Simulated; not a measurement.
# K2H8Al2, a composed functional: a self-consistent calculation at fixed positions

Program: an electronic-structure code (development build), plane waves with its own PAW datasets. The cell is a slab in vacuum. It was generated, and needn't be a real material.

## Input

Lengths are in Å, energies in eV and positions fractional. Keys for the starting density, mixing and convergence are left out.

```yaml
crystal:
  lattice:
    - [5.578662, 0.0, 0.0]
    - [-3.067393, -6.820827, 0.0]
    - [0.0, 0.0, 13.650342]
  atoms:
    - { symbol: K, position: [0.987786, 0.962955, 0.269489] }
    - { symbol: K, position: [0.230747, 0.541138, 0.359133] }
    - { symbol: H, position: [0.270266, 0.021615, 0.079699] }
    - { symbol: H, position: [0.915219, 0.611305, 0.248334] }
    - { symbol: H, position: [0.847102, 0.235749, 0.367338] }
    - { symbol: H, position: [0.624909, 0.475585, 0.045828] }
    - { symbol: H, position: [0.855621, 0.213936, 0.17313] }
    - { symbol: H, position: [0.187208, 0.594678, 0.02677] }
    - { symbol: H, position: [0.387551, 0.283339, 0.250246] }
    - { symbol: H, position: [0.484253, 0.766927, 0.210219] }
    - { symbol: Al, position: [0.418351, 0.809444, 0.075077] }
    - { symbol: Al, position: [0.668791, 0.378198, 0.171624] }
kpoints:
  mp_grid: { grid: [4, 3, 1], shift: [0.5, 0.0, 0.0] }
magnetization:
  spin_polarized: false
scf:
  occupations: { method: fermi_dirac }
  lower_state_search: "off"
hamiltonian:
  pseudopotentials: { kind: paw }
  xc: { exchange: r2scan, correlation: pbesol }
basis:
  ecutwfc: 500
```

## Result

- Free energy: -4302.3417 eV per cell, -358.5285 eV per atom (its zero depends on the PAW datasets)
- Energy extrapolated to zero smearing: -4302.3161 eV per cell
- Valence electrons: 32
- k-points at the start of the run: 6
- Spin: not polarised

Electrons near each atom are the smooth valence density's integral over a sphere (radii in Å: K 1.40, H 0.66, Al 1.40). The spheres may overlap, only waves up to 11 Å⁻¹ are summed, and the values aren't ionic charges.

| Atom | Electrons |
|---|---|
| K 1 | 7.83 |
| K 2 | 7.83 |
| H 3 | 0.56 |
| H 4 | 0.63 |
| H 5 | 0.58 |
| H 6 | 0.59 |
| H 7 | 0.61 |
| H 8 | 0.62 |
| H 9 | 0.65 |
| H 10 | 0.61 |
| Al 11 | 1.65 |
| Al 12 | 1.76 |

Long-wave Fourier components of the smooth valence density, as its integral over the cell times exp(-iG·r), in electrons:

| h k l | d, Å | Re | Im |
|---|---|---|---|
| 0 0 1 | 13.650 | 0.15 | -24.5 |
| 0 0 2 | 6.825 | -10.4 | 4.11 |
| 0 1 0 | 6.821 | -2.18 | 2.60 |
| 0 1 1 | 6.101 | 4.20 | 0.28 |
| 0 1 -1 | 6.101 | 0.95 | 0.59 |
| 1 -1 0 | 5.235 | 1.19 | 4.42 |
| 1 0 0 | 5.088 | 5.81 | -5.44 |
| 1 -1 1 | 4.888 | 2.75 | -7.93 |
| 1 -1 -1 | 4.888 | -3.36 | -1.96 |
| 0 1 2 | 4.825 | -5.54 | -4.92 |
| 0 1 -2 | 4.825 | -3.65 | 4.16 |
| 1 0 1 | 4.768 | -6.57 | -3.58 |
| 1 0 -1 | 4.768 | -0.28 | 8.81 |
| 0 0 3 | 4.550 | 7.83 | 2.06 |

This state isn't known to be the ground state.
